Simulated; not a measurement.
# B2O6Ba2Na2, a composed functional: a self-consistent calculation at fixed positions

Program: an electronic-structure code (development build), plane waves with its own PAW datasets. The cell matches entry 1537543 of the Crystallography Open Database, at 1.032 times its volume per atom.

## Input

Lengths are in Å, energies in eV and positions fractional. Keys for the starting density, mixing and convergence are left out.

```yaml
crystal:
  lattice:
    - [4.830766, 2.809736, 0.0]
    - [4.830766, -2.809736, 0.0]
    - [0.970448, 0.0, -6.161957]
  atoms:
    - { symbol: B, position: [0.8321, 0.8321, 0.7574] }
    - { symbol: B, position: [0.1679, 0.1679, 0.2426] }
    - { symbol: O, position: [0.7022, 0.7022, 0.6795] }
    - { symbol: O, position: [0.2978, 0.2978, 0.3205] }
    - { symbol: Ba, position: [0.16655, 0.16655, 0.75665] }
    - { symbol: Ba, position: [0.83345, 0.83345, 0.24335] }
    - { symbol: O, position: [0.6854, 0.1102, 0.7904] }
    - { symbol: O, position: [0.8898, 0.3146, 0.2096] }
    - { symbol: O, position: [0.3146, 0.8898, 0.2096] }
    - { symbol: O, position: [0.1102, 0.6854, 0.7904] }
    - { symbol: Na, position: [0.5, 0.5, 0.0] }
    - { symbol: Na, position: [0.5, 0.5, 0.5] }
kpoints:
  mp_grid: { grid: [4, 4, 3], shift: [0.5, 0.5, 0.5] }
magnetization:
  spin_polarized: false
scf:
  occupations: { method: gaussian, width: 0.0364 }
  lower_state_search: "off"
hamiltonian:
  pseudopotentials: { kind: paw }
  xc: { exchange: { slater: 0.32, b88: 0.68 }, correlation: lyp }
basis:
  ecutwfc: 420
```

## Result

- Free energy: -18426.6250 eV per cell, -1535.5521 eV per atom (its zero depends on the PAW datasets)
- Energy extrapolated to zero smearing: -18426.6250 eV per cell
- Valence electrons: 80
- k-points at the start of the run: 16
- Spin: not polarised

Electrons near each atom are the smooth valence density's integral over a sphere (radii in Å: B 1.15, O 0.95, Ba 1.40, Na 1.40). The spheres may overlap, only waves up to 11 Å⁻¹ are summed, and the values aren't ionic charges.

| Atom | Electrons |
|---|---|
| B 1 | 5.22 |
| B 2 | 5.22 |
| O 3 | 5.80 |
| O 4 | 5.80 |
| Ba 5 | 7.37 |
| Ba 6 | 7.37 |
| O 7 | 5.83 |
| O 8 | 5.83 |
| O 9 | 5.83 |
| O 10 | 5.83 |
| Na 11 | 8.40 |
| Na 12 | 8.35 |

Long-wave Fourier components of the smooth valence density, as the integral over the cell of the density times exp(-iG·r), in electrons:

| h k l | d, Å | Re | Im |
|---|---|---|---|
| 0 0 1 | 6.162 | 1.70 | 0.00 |
| 0 1 0 | 4.842 | -6.43 | 0.00 |
| 1 0 0 | 4.842 | -6.43 | 0.00 |
| 1 1 0 | 4.772 | 4.37 | 0.00 |
| 1 1 1 | 4.094 | -2.85 | 0.00 |
| 0 1 1 | 3.962 | -3.14 | 0.00 |
| 1 0 1 | 3.962 | -3.14 | 0.00 |
| 0 1 -1 | 3.669 | 8.59 | 0.00 |
| 1 0 -1 | 3.669 | 8.59 | 0.00 |
| 1 1 -1 | 3.517 | 13.0 | 0.00 |
| 0 0 2 | 3.081 | -18.5 | 0.00 |
| 1 -1 0 | 2.810 | 14.1 | 0.00 |
| 1 1 2 | 2.794 | 5.53 | 0.00 |
| 1 2 0 | 2.768 | -15.3 | 0.00 |

This state isn't known to be the ground state.
